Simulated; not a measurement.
# Cu4Si4Sm4, PBE: a self-consistent calculation at fixed positions

Program: an electronic-structure code (development build), plane waves with its own PAW datasets. The cell is strained, with displaced atoms. It was generated, and needn't be a real material.

## Input

Lengths are in Å, energies in eV and positions fractional. Keys for the starting density, mixing and convergence are left out.

```yaml
crystal:
  lattice:
    - [6.298123, 3.635186, -0.000721]
    - [-2.098558, 3.633771, 0.000201]
    - [-0.000845, -6.3e-05, 7.699072]
  atoms:
    - { symbol: Cu, position: [0.157976, 0.514137, 0.224362] }
    - { symbol: Cu, position: [0.65268, 0.96839, 0.275986] }
    - { symbol: Cu, position: [0.363063, 0.018608, 0.727085] }
    - { symbol: Cu, position: [0.843916, 0.529807, 0.764821] }
    - { symbol: Si, position: [0.181001, 0.535618, 0.713974] }
    - { symbol: Si, position: [0.659821, 0.011258, 0.7581] }
    - { symbol: Si, position: [0.349193, 0.040246, 0.275771] }
    - { symbol: Si, position: [0.838257, 0.49235, 0.255804] }
    - { symbol: Sm, position: [0.999602, 0.971482, 0.015916] }
    - { symbol: Sm, position: [0.528412, 0.521027, 0.997212] }
    - { symbol: Sm, position: [0.034331, 0.051111, 0.495013] }
    - { symbol: Sm, position: [0.488685, 0.496255, 0.502836] }
kpoints:
  mp_grid: { grid: [3, 4, 3], shift: [0.0, 0.5, 0.0] }
magnetization:
  spin_polarized: false
scf:
  occupations: { method: fermi_dirac }
  lower_state_search: "off"
hamiltonian:
  pseudopotentials: { kind: paw }
  xc: pbe
basis:
  ecutwfc: 420
```

## Result

- Free energy: -62009.7800 eV per cell, -5167.4817 eV per atom (its zero depends on the PAW datasets)
- Energy extrapolated to zero smearing: -62008.2212 eV per cell
- Valence electrons: 156
- k-points at the start of the run: 18
- Spin: not polarised

Electrons near each atom are the smooth valence density's integral over a sphere (radii in Å: Cu 1.40, Si 1.40, Sm 1.40). The spheres may overlap, only waves up to 11 Å⁻¹ are summed, and the values aren't ionic charges.

| Atom | Electrons |
|---|---|
| Cu 1 | 18.70 |
| Cu 2 | 18.75 |
| Cu 3 | 18.84 |
| Cu 4 | 18.62 |
| Si 5 | 3.44 |
| Si 6 | 3.54 |
| Si 7 | 3.52 |
| Si 8 | 3.44 |
| Sm 9 | 13.69 |
| Sm 10 | 13.71 |
| Sm 11 | 13.76 |
| Sm 12 | 13.79 |

Long-wave Fourier components of the smooth valence density, as the integral over the cell of the density times exp(-iG·r), in electrons:

| h k l | d, Å | Re | Im |
|---|---|---|---|
| 0 0 1 | 7.699 | -2.32 | -1.20 |
| 1 0 0 | 7.272 | -2.88 | -0.59 |
| 1 0 -1 | 5.287 | 7.45 | 9.01 |
| 1 0 1 | 5.286 | 4.41 | 2.11 |
| 0 1 0 | 4.196 | -0.80 | 5.19 |
| 0 0 2 | 3.849 | -26.3 | -2.87 |
| 0 1 1 | 3.685 | -5.45 | 5.75 |
| 0 1 -1 | 3.684 | -10.7 | 8.19 |
| 2 0 0 | 3.636 | 16.0 | -5.14 |
| 1 -1 0 | 3.635 | 5.87 | -1.77 |
| 1 1 0 | 3.634 | -6.14 | -2.07 |
| 1 0 -2 | 3.402 | 15.8 | 0.74 |
| 1 0 2 | 3.402 | -12.5 | -5.30 |
| 2 0 -1 | 3.288 | 51.9 | -3.32 |

This state isn't known to be the ground state. Spin polarisation was switched off, and a magnetic state may lie much lower.
